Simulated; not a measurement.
# Si2TbPd2, RPBE: a self-consistent calculation at fixed positions

Program: an electronic-structure code (development build), plane waves with its own PAW datasets. The cell is a known structure type with other elements put in, then strained and with its atoms displaced. It was generated, and needn't be a real material.

## Input

Lengths are in Å, energies in eV and positions fractional. Keys for the starting density, mixing and convergence are left out.

```yaml
crystal:
  lattice:
    - [0.110372, 4.199753, -0.052152]
    - [4.096942, 0.110372, -0.031394]
    - [2.141646, 2.218171, -5.18902]
  atoms:
    - { symbol: Si, position: [0.381149, 0.392435, 0.227062] }
    - { symbol: Si, position: [0.631703, 0.624444, 0.753677] }
    - { symbol: Tb, position: [0.997182, 0.025701, 0.984547] }
    - { symbol: Pd, position: [0.748694, 0.241654, 0.512494] }
    - { symbol: Pd, position: [0.254163, 0.737063, 0.500654] }
kpoints:
  mp_grid: { grid: [5, 5, 4], shift: [0.0, 0.0, 0.5] }
magnetization:
  spin_polarized: false
scf:
  occupations: { method: fermi_dirac }
  lower_state_search: "off"
hamiltonian:
  pseudopotentials: { kind: paw }
  xc: rpbe
basis:
  ecutwfc: 420
```

## Result

- Free energy: -25192.9116 eV per cell, -5038.5823 eV per atom (its zero depends on the PAW datasets)
- Energy extrapolated to zero smearing: -25192.4742 eV per cell
- Valence electrons: 63
- k-points at the start of the run: 50
- Spin: not polarised

Electrons near each atom are the smooth valence density's integral over a sphere (radii in Å: Si 1.40, Tb 1.40, Pd 1.40). The spheres may overlap, only waves up to 11 Å⁻¹ are summed, and the values aren't ionic charges.

| Atom | Electrons |
|---|---|
| Si 1 | 3.51 |
| Si 2 | 3.71 |
| Tb 3 | 16.83 |
| Pd 4 | 17.52 |
| Pd 5 | 17.50 |

Long-wave Fourier components of the smooth valence density, as its integral over the cell times exp(-iG·r), in electrons:

| h k l | d, Å | Re | Im |
|---|---|---|---|
| 0 0 1 | 5.146 | -14.7 | 2.82 |
| 1 0 1 | 3.917 | 10.2 | 1.57 |
| 1 0 0 | 3.852 | 10.6 | 0.36 |
| 0 1 1 | 3.821 | 12.4 | -0.87 |
| 0 1 0 | 3.784 | 10.3 | -2.08 |
| 1 1 1 | 3.010 | -9.55 | -1.01 |
| 1 -1 0 | 2.855 | -9.53 | 3.72 |
| 1 0 2 | 2.687 | 12.4 | 2.19 |
| 0 1 2 | 2.647 | 9.44 | 0.42 |
| 1 1 2 | 2.630 | 31.2 | 0.03 |
| 1 0 -1 | 2.625 | 12.3 | -0.86 |
| 0 1 -1 | 2.611 | 10.3 | -2.79 |
| 0 0 2 | 2.573 | 28.9 | 0.14 |
| 1 1 0 | 2.567 | 30.3 | -0.29 |

This state isn't known to be the ground state.
